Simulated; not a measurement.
# Cu4S8Yb4, a composed functional: a self-consistent calculation at fixed positions

Program: an electronic-structure code (development build), plane waves with its own PAW datasets. The cell is strained, with displaced atoms. It was generated, and needn't be a real material.

## Input

Lengths are in Å, energies in eV and positions fractional. Keys for the starting density, mixing and convergence are left out.

```yaml
crystal:
  lattice:
    - [12.55875, -0.064706, -0.340445]
    - [-0.019231, 3.976617, 0.031496]
    - [-0.161076, 0.05014, 5.974948]
  atoms:
    - { symbol: Cu, position: [0.445203, 0.258059, 0.400809] }
    - { symbol: Cu, position: [0.071667, 0.714672, 0.927122] }
    - { symbol: Cu, position: [0.951185, 0.241074, 0.116805] }
    - { symbol: Cu, position: [0.560524, 0.783257, 0.644273] }
    - { symbol: S, position: [0.286855, 0.299441, 0.216523] }
    - { symbol: S, position: [0.228238, 0.772573, 0.749778] }
    - { symbol: S, position: [0.786521, 0.27764, 0.298731] }
    - { symbol: S, position: [0.707762, 0.662585, 0.78063] }
    - { symbol: Yb, position: [0.144051, 0.254602, 0.492083] }
    - { symbol: Yb, position: [0.376896, 0.767205, 0.991662] }
    - { symbol: Yb, position: [0.63369, 0.249884, 0.984394] }
    - { symbol: Yb, position: [0.884859, 0.701408, 0.475906] }
    - { symbol: S, position: [0.450032, 0.239266, 0.730092] }
    - { symbol: S, position: [0.026461, 0.722472, 0.254426] }
    - { symbol: S, position: [0.975851, 0.233821, 0.731413] }
    - { symbol: S, position: [0.525789, 0.748365, 0.201737] }
kpoints:
  mp_grid: { grid: [2, 5, 3], shift: [0.5, 0.0, 0.5] }
magnetization:
  spin_polarized: false
scf:
  occupations: { method: fermi_dirac }
  lower_state_search: "off"
hamiltonian:
  pseudopotentials: { kind: paw }
  xc:
    exchange: { pbe: { weight: 1.0, kappa: 1.025, mu: 0.1059 } }
    correlation: pbe
basis:
  ecutwfc: 420
```

## Result

- Free energy: -87903.8758 eV per cell, -5493.9922 eV per atom (its zero depends on the PAW datasets)
- Energy extrapolated to zero smearing: -87903.5257 eV per cell
- Valence electrons: 220
- k-points at the start of the run: 15
- Spin: not polarised

Electrons near each atom are the smooth valence density's integral over a sphere (radii in Å: Cu 1.40, S 1.32, Yb 1.40). The spheres may overlap, only waves up to 11 Å⁻¹ are summed, and the values aren't ionic charges.

| Atom | Electrons |
|---|---|
| Cu 1 | 19.02 |
| Cu 2 | 18.78 |
| Cu 3 | 18.72 |
| Cu 4 | 18.82 |
| S 5 | 5.47 |
| S 6 | 5.54 |
| S 7 | 5.50 |
| S 8 | 5.69 |
| Yb 9 | 22.15 |
| Yb 10 | 22.62 |
| Yb 11 | 22.32 |
| Yb 12 | 22.46 |
| S 13 | 5.73 |
| S 14 | 5.83 |
| S 15 | 5.45 |
| S 16 | 5.60 |

Long-wave Fourier components of the smooth valence density, as its integral over the cell times exp(-iG·r), in electrons:

| h k l | d, Å | Re | Im |
|---|---|---|---|
| 1 0 0 | 12.545 | -1.20 | -4.75 |
| 2 0 0 | 6.272 | 47.6 | -2.24 |
| 0 0 1 | 5.968 | 4.50 | -1.07 |
| 1 0 -1 | 5.505 | -9.78 | 13.4 |
| 1 0 1 | 5.280 | -10.2 | -12.6 |
| 2 0 -1 | 4.445 | -28.9 | -3.96 |
| 2 0 1 | 4.212 | 32.3 | -10.9 |
| 3 0 0 | 4.181 | 1.23 | 2.34 |
| 0 1 0 | 3.976 | -7.68 | -1.99 |
| 1 -1 0 | 3.800 | -11.3 | -2.93 |
| 1 1 0 | 3.780 | -9.34 | -3.49 |
| 3 0 -1 | 3.515 | 75.5 | -11.7 |
| 2 -1 0 | 3.372 | 20.3 | -6.88 |
| 2 1 0 | 3.344 | -16.0 | 2.95 |

This state isn't known to be the ground state.
